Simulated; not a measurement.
# Ca6Cu2Ge6, PBE: a self-consistent calculation at fixed positions

Program: an electronic-structure code (development build), plane waves with its own PAW datasets. The cell is a crystal's, with a point defect. It was generated, and needn't be a real material.

## Input

Lengths are in Å, energies in eV and positions fractional. Keys for the starting density, mixing and convergence are left out.

```yaml
crystal:
  lattice:
    - [0.020735, 4.255366, 0.05384]
    - [6.827939, -2.095297, -0.057865]
    - [0.877415, -0.141742, -11.267022]
  atoms:
    - { symbol: Ca, position: [0.603568, 0.303132, 0.977759] }
    - { symbol: Ca, position: [0.342191, 0.736477, 0.995601] }
    - { symbol: Ca, position: [0.43784, 0.944578, 0.669218] }
    - { symbol: Ca, position: [0.498943, 0.048484, 0.290449] }
    - { symbol: Ca, position: [0.223023, 0.348277, 0.704734] }
    - { symbol: Ca, position: [0.827419, 0.619788, 0.292098] }
    - { symbol: Cu, position: [0.82659, 0.663942, 0.608965] }
    - { symbol: Cu, position: [0.125193, 0.312928, 0.397723] }
    - { symbol: Ge, position: [0.791545, 0.627543, 0.815335] }
    - { symbol: Ge, position: [0.186884, 0.37288, 0.161083] }
    - { symbol: Ge, position: [0.984382, 0.026248, 0.900804] }
    - { symbol: Ge, position: [0.612894, 0.301152, 0.535233] }
    - { symbol: Ge, position: [0.293901, 0.648369, 0.461742] }
    - { symbol: Ge, position: [0.992683, 0.995253, 0.494645] }
kpoints:
  mp_grid: { grid: [5, 3, 2], shift: [0.5, 0.0, 0.5] }
magnetization:
  spin_polarized: false
scf:
  occupations: { method: gaussian, width: 0.0535 }
  lower_state_search: "off"
hamiltonian:
  pseudopotentials: { kind: paw }
  xc: pbe
basis:
  ecutwfc: 420
```

## Result

- Free energy: -49925.7247 eV per cell, -3566.1232 eV per atom (its zero depends on the PAW datasets)
- Energy extrapolated to zero smearing: -49925.7173 eV per cell
- Valence electrons: 182
- k-points at the start of the run: 15
- Spin: not polarised

Electrons near each atom are the smooth valence density's integral over a sphere (radii in Å: Ca 1.40, Cu 1.40, Ge 1.40). The spheres may overlap, only waves up to 11 Å⁻¹ are summed, and the values aren't ionic charges.

| Atom | Electrons |
|---|---|
| Ca 1 | 8.54 |
| Ca 2 | 8.46 |
| Ca 3 | 8.54 |
| Ca 4 | 8.45 |
| Ca 5 | 8.54 |
| Ca 6 | 8.51 |
| Cu 7 | 18.68 |
| Cu 8 | 18.71 |
| Ge 9 | 12.97 |
| Ge 10 | 12.84 |
| Ge 11 | 12.80 |
| Ge 12 | 12.98 |
| Ge 13 | 12.91 |
| Ge 14 | 13.01 |

Long-wave Fourier components of the smooth valence density, as its integral over the cell times exp(-iG·r), in electrons:

| h k l | d, Å | Re | Im |
|---|---|---|---|
| 0 0 1 | 11.260 | -38.9 | 9.45 |
| 0 1 0 | 6.815 | -18.8 | -5.15 |
| 0 1 1 | 6.055 | -14.5 | 5.64 |
| 0 0 2 | 5.630 | 23.7 | 10.1 |
| 0 1 -1 | 5.629 | 27.8 | -5.53 |
| 0 1 2 | 4.527 | 13.8 | 6.72 |
| 0 1 -2 | 4.175 | 0.13 | -13.4 |
| 1 0 0 | 4.074 | 18.9 | -3.57 |
| 1 -1 0 | 4.048 | 21.5 | -2.98 |
| 1 -1 -1 | 3.870 | -28.5 | -9.58 |
| 1 0 1 | 3.831 | -32.7 | 0.57 |
| 1 0 -1 | 3.831 | 17.2 | 0.57 |
| 0 0 3 | 3.753 | -5.06 | 11.3 |
| 1 -1 1 | 3.751 | 22.7 | 15.0 |

This state isn't known to be the ground state.
